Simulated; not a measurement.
# ReSmO6Ba2, PBE +U: a self-consistent calculation at fixed positions

Program: an electronic-structure code (development build), plane waves with its own PAW datasets. The cell is a known structure type with other elements put in, at an estimated volume. It was generated, and needn't be a real material.

## Input

Lengths are in Å, energies in eV and positions fractional. Keys for the starting density, mixing and convergence are left out.

```yaml
crystal:
  lattice:
    - [0.0, 4.258479, 4.258479]
    - [4.258479, 0.0, 4.258479]
    - [4.258479, 4.258479, 0.0]
  atoms:
    - { symbol: Re, position: [0.0, 0.0, 0.0], spin: 2.0 }
    - { symbol: Sm, position: [0.5, 0.5, 0.5], spin: -5.0 }
    - { symbol: O, position: [0.75, 0.25, 0.25] }
    - { symbol: O, position: [0.25, 0.75, 0.25] }
    - { symbol: O, position: [0.25, 0.75, 0.75] }
    - { symbol: O, position: [0.75, 0.25, 0.75] }
    - { symbol: O, position: [0.25, 0.25, 0.75] }
    - { symbol: O, position: [0.75, 0.75, 0.25] }
    - { symbol: Ba, position: [0.25, 0.25, 0.25] }
    - { symbol: Ba, position: [0.75, 0.75, 0.75] }
kpoints:
  mp_grid: { grid: [4, 4, 4], shift: [0.0, 0.0, 0.0] }
magnetization:
  spin_polarized: true
scf:
  occupations: { method: fermi_dirac }
hamiltonian:
  pseudopotentials: { kind: paw }
  xc: pbe
  hubbard:
    projectors: all-electron-ortho-atomic
    sites:
      - { species: Re, l: d, u_eff: 3.4 }
      - { species: Sm, l: f, u_eff: 6.67 }
    double_counting: amf
basis:
  ecutwfc: 420
```

## Result

- Free energy: -34432.1814 eV per cell, -3443.2181 eV per atom (its zero depends on the PAW datasets)
- Energy extrapolated to zero smearing: -34432.1733 eV per cell
- Valence electrons: 87
- k-points at the start of the run: 36 (the crystal's symmetry wasn't imposed)
- Spin: collinear
- Total spin moment of the cell: about -1.0 μB

Electrons near each atom are the smooth valence density's integral over a sphere (radii in Å: Re 1.40, Sm 1.40, O 0.95, Ba 1.40). The spheres may overlap, only waves up to 11 Å⁻¹ are summed, and the values aren't ionic charges. The spin moments are the program's own, from other spheres that don't overlap.

| Atom | Electrons | Spin moment, μB |
|---|---|---|
| Re 1 | 13.38 | 0.00 |
| Sm 2 | 14.35 | -0.94 |
| O 3 | 5.67 | 0.02 |
| O 4 | 5.67 | -0.02 |
| O 5 | 5.67 | 0.02 |
| O 6 | 5.67 | -0.02 |
| O 7 | 5.67 | 0.00 |
| O 8 | 5.67 | 0.00 |
| Ba 9 | 7.34 | 0.00 |
| Ba 10 | 7.34 | 0.00 |

Long-wave Fourier components of the smooth valence density, as its integral over the cell times exp(-iG·r), in electrons:

| h k l | d, Å | Re | Im |
|---|---|---|---|
| 0 0 1 | 4.917 | -0.82 | 0.00 |
| 0 1 0 | 4.917 | -0.80 | 0.00 |
| 1 0 0 | 4.917 | -0.81 | 0.00 |
| 1 1 1 | 4.917 | -0.82 | 0.00 |
| 0 1 1 | 4.258 | 21.4 | 0.00 |
| 1 0 1 | 4.258 | 21.4 | 0.00 |
| 1 1 0 | 4.258 | 21.4 | 0.00 |
| 0 1 -1 | 3.011 | 14.6 | 0.00 |
| 1 0 -1 | 3.011 | 14.5 | 0.00 |
| 1 1 2 | 3.011 | 14.5 | 0.00 |
| 1 2 1 | 3.011 | 14.6 | 0.00 |
| 1 -1 0 | 3.011 | 14.6 | 0.00 |
| 2 1 1 | 3.011 | 14.5 | 0.00 |
| 0 1 2 | 2.568 | -0.70 | 0.00 |

This state isn't known to be the ground state. An open f shell has many self-consistent states, and a run often ends in a higher one.
